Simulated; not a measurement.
# Sb2W, ωPBEh: a self-consistent calculation at fixed positions

Program: an electronic-structure code (development build), plane waves with its own PAW datasets. The cell is a known structure type with other elements put in, at an estimated volume. It was generated, and needn't be a real material.

## Input

Lengths are in Å, energies in eV and positions fractional. Keys for the starting density, mixing and convergence are left out.

```yaml
crystal:
  lattice:
    - [0.0, 3.6842538, 0.0]
    - [3.6842538, 0.0, 0.0]
    - [1.8421269, 1.8421269, -4.5453931]
  atoms:
    - { symbol: Sb, position: [0.3333, 0.3333, 0.3334], spin: 0.0 }
    - { symbol: Sb, position: [0.6667, 0.6667, 0.6666], spin: 0.0 }
    - { symbol: W, position: [0.0, 0.0, 0.0], spin: 1.0 }
kpoints:
  mp_grid: { grid: [5, 5, 4], shift: [0, 0, 0] }
magnetization:
  spin_polarized: true
scf:
  occupations: { method: fermi_dirac, width: 0.0942 }
hamiltonian:
  pseudopotentials: { kind: paw }
  xc: wpbeh
basis:
  ecutwfc: 420
```

## Result

- Free energy: -23344.1272 eV per cell, -7781.3757 eV per atom (its zero depends on the PAW datasets)
- Energy extrapolated to zero smearing: -23344.0985 eV per cell
- Valence electrons: 44
- k-points at the start of the run: 33
- Spin: collinear, with every site's spin moment under 0.01 μB

Electrons near each atom are the smooth valence density's integral over a sphere (radii in Å: Sb 1.40, W 1.40). The spheres may overlap, only waves up to 11 Å⁻¹ are summed, and the values aren't ionic charges.

| Atom | Electrons |
|---|---|
| Sb 1 | 13.22 |
| Sb 2 | 13.22 |
| W 3 | 12.17 |

Long-wave Fourier components of the smooth valence density, as its integral over the cell times exp(-iG·r), in electrons:

| h k l | d, Å | Re | Im |
|---|---|---|---|
| 0 0 1 | 4.545 | -1.20 | 0.00 |
| 0 1 0 | 3.414 | -1.42 | 0.00 |
| 0 1 1 | 3.414 | -1.43 | 0.00 |
| 1 0 0 | 3.414 | -1.42 | 0.00 |
| 1 0 1 | 3.414 | -1.43 | 0.00 |
| 1 1 1 | 2.605 | 21.7 | 0.00 |
| 1 -1 0 | 2.605 | 21.7 | 0.00 |
| 0 1 2 | 2.340 | 19.1 | 0.00 |
| 0 1 -1 | 2.340 | 19.1 | 0.00 |
| 1 0 2 | 2.340 | 19.1 | 0.00 |
| 1 0 -1 | 2.340 | 19.1 | 0.00 |
| 0 0 2 | 2.273 | -2.12 | 0.00 |
| 1 1 0 | 2.260 | -1.96 | 0.00 |
| 1 1 2 | 2.260 | -1.97 | 0.00 |

This state isn't known to be the ground state.
